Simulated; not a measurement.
# O4Bi2Lu2, a composed functional: a self-consistent calculation at fixed positions

Program: an electronic-structure code (development build), plane waves with its own PAW datasets. The cell is a known structure type with other elements put in, then strained and with its atoms displaced. It was generated, and needn't be a real material.

## Input

Lengths are in Å, energies in eV and positions fractional. Keys for the starting density, mixing and convergence are left out.

```yaml
crystal:
  lattice:
    - [3.699799, 3.795272, 0.004045]
    - [3.597085, -3.693495, -0.028995]
    - [3.201461, 0.023947, -4.583665]
  atoms:
    - { symbol: O, position: [0.537254, 0.891409, 0.730177] }
    - { symbol: O, position: [0.111194, 0.47238, 0.749017] }
    - { symbol: O, position: [0.431114, 0.079174, 0.313236] }
    - { symbol: O, position: [0.916312, 0.544239, 0.207045] }
    - { symbol: Bi, position: [0.134272, 0.857149, 0.766062] }
    - { symbol: Bi, position: [0.855348, 0.137955, 0.258062] }
    - { symbol: Lu, position: [0.600019, 0.37753, 0.753108] }
    - { symbol: Lu, position: [0.398666, 0.632957, 0.234231] }
kpoints:
  mp_grid: { grid: [4, 4, 4], shift: [0.5, 0.5, 0.0] }
magnetization:
  spin_polarized: false
scf:
  occupations: { method: fermi_dirac, width: 0.0398 }
  lower_state_search: "off"
hamiltonian:
  pseudopotentials: { kind: paw }
  xc: { exchange: r2scan, correlation: pbe }
basis:
  ecutwfc: 500
```

## Result

- Free energy: -56573.5889 eV per cell, -7071.6986 eV per atom (its zero depends on the PAW datasets)
- Energy extrapolated to zero smearing: -56573.5778 eV per cell
- Valence electrons: 104
- k-points at the start of the run: 32
- Spin: not polarised

Electrons near each atom are the smooth valence density's integral over a sphere (radii in Å: O 0.95, Bi 1.40, Lu 1.40). The spheres may overlap, only waves up to 11 Å⁻¹ are summed, and the values aren't ionic charges.

| Atom | Electrons |
|---|---|
| O 1 | 5.78 |
| O 2 | 5.75 |
| O 3 | 5.76 |
| O 4 | 5.82 |
| Bi 5 | 13.23 |
| Bi 6 | 13.09 |
| Lu 7 | 22.81 |
| Lu 8 | 22.84 |

Long-wave Fourier components of the smooth valence density, as its integral over the cell times exp(-iG·r), in electrons:

| h k l | d, Å | Re | Im |
|---|---|---|---|
| 1 0 0 | 4.730 | -20.7 | -1.42 |
| 0 1 0 | 4.604 | -16.2 | 2.48 |
| 0 0 1 | 4.573 | 1.71 | 0.61 |
| 1 0 1 | 4.434 | -2.83 | -1.42 |
| 0 1 1 | 4.373 | 4.56 | 1.57 |
| 1 -1 0 | 3.743 | -10.8 | 0.32 |
| 1 1 1 | 3.631 | -3.82 | 0.17 |
| 1 1 0 | 2.983 | 32.9 | -0.73 |
| 1 -1 -1 | 2.909 | -34.4 | -1.18 |
| 1 -1 1 | 2.884 | 35.5 | 1.70 |
| 1 0 -1 | 2.730 | 7.82 | 0.22 |
| 1 1 2 | 2.722 | -33.3 | 0.23 |
| 0 1 -1 | 2.695 | -13.6 | 3.98 |
| 2 0 1 | 2.642 | 55.4 | 1.28 |

This state isn't known to be the ground state.
